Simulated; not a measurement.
# Br2INLi6, r2SCAN: a self-consistent calculation at fixed positions

Program: an electronic-structure code (development build), plane waves with its own PAW datasets. The cell is a crystal's, with a point defect. It was generated, and needn't be a real material.

## Input

Lengths are in Å, energies in eV and positions fractional. Keys for the starting density, mixing and convergence are left out.

```yaml
crystal:
  lattice:
    - [0.122856, 4.543604, 4.520315]
    - [4.659844, 0.076347, 4.566823]
    - [4.645932, 4.5762, 0.090259]
  atoms:
    - { symbol: Br, position: [0.97597, 0.024655, 0.966646] }
    - { symbol: I, position: [0.762417, 0.744042, 0.741231] }
    - { symbol: Br, position: [0.233102, 0.234394, 0.260028] }
    - { symbol: "N", position: [0.491651, 0.525543, 0.485142] }
    - { symbol: Li, position: [0.679697, 0.303683, 0.69246] }
    - { symbol: Li, position: [0.655918, 0.332779, 0.332909] }
    - { symbol: Li, position: [0.314687, 0.689493, 0.286924] }
    - { symbol: Li, position: [0.303538, 0.678267, 0.699861] }
    - { symbol: Li, position: [0.679534, 0.683353, 0.308455] }
    - { symbol: Li, position: [0.356667, 0.310453, 0.671704] }
kpoints:
  mp_grid: { grid: [4, 4, 4], shift: [0.0, 0.5, 0.0] }
magnetization:
  spin_polarized: false
scf:
  occupations: { method: fermi_dirac }
  lower_state_search: "off"
hamiltonian:
  pseudopotentials: { kind: paw }
  xc: r2scan
basis:
  ecutwfc: 500
```

## Result

- Free energy: -14737.6155 eV per cell, -1473.7616 eV per atom (its zero depends on the PAW datasets)
- Energy extrapolated to zero smearing: -14737.6155 eV per cell
- Valence electrons: 54
- k-points at the start of the run: 32
- Spin: not polarised

Electrons near each atom are the smooth valence density's integral over a sphere (radii in Å: Br 1.40, I 1.40, N 1.02, Li 1.40). The spheres may overlap, only waves up to 11 Å⁻¹ are summed, and the values aren't ionic charges.

| Atom | Electrons |
|---|---|
| Br 1 | 6.13 |
| I 2 | 15.14 |
| Br 3 | 6.07 |
| N 4 | 5.29 |
| Li 5 | 3.32 |
| Li 6 | 3.94 |
| Li 7 | 3.41 |
| Li 8 | 3.48 |
| Li 9 | 4.01 |
| Li 10 | 3.93 |

Long-wave Fourier components of the smooth valence density, as its integral over the cell times exp(-iG·r), in electrons:

| h k l | d, Å | Re | Im |
|---|---|---|---|
| 1 1 1 | 5.349 | -6.32 | -7.69 |
| 0 1 0 | 5.231 | -5.28 | 8.74 |
| 0 0 1 | 5.210 | -6.06 | 9.36 |
| 1 0 0 | 5.161 | -4.48 | 9.25 |
| 0 1 1 | 4.589 | -2.34 | -0.33 |
| 1 0 1 | 4.521 | -3.30 | 2.13 |
| 1 1 0 | 4.497 | -2.08 | -0.17 |
| 1 2 1 | 3.261 | 20.8 | 1.45 |
| 1 1 2 | 3.259 | 19.8 | 2.62 |
| 2 1 1 | 3.203 | 20.4 | 1.80 |
| 1 -1 0 | 3.183 | 19.8 | -0.20 |
| 0 1 -1 | 3.174 | 19.0 | -1.34 |
| 1 0 -1 | 3.165 | 20.3 | -1.58 |
| 1 2 2 | 2.802 | -1.04 | 7.09 |

This state isn't known to be the ground state.
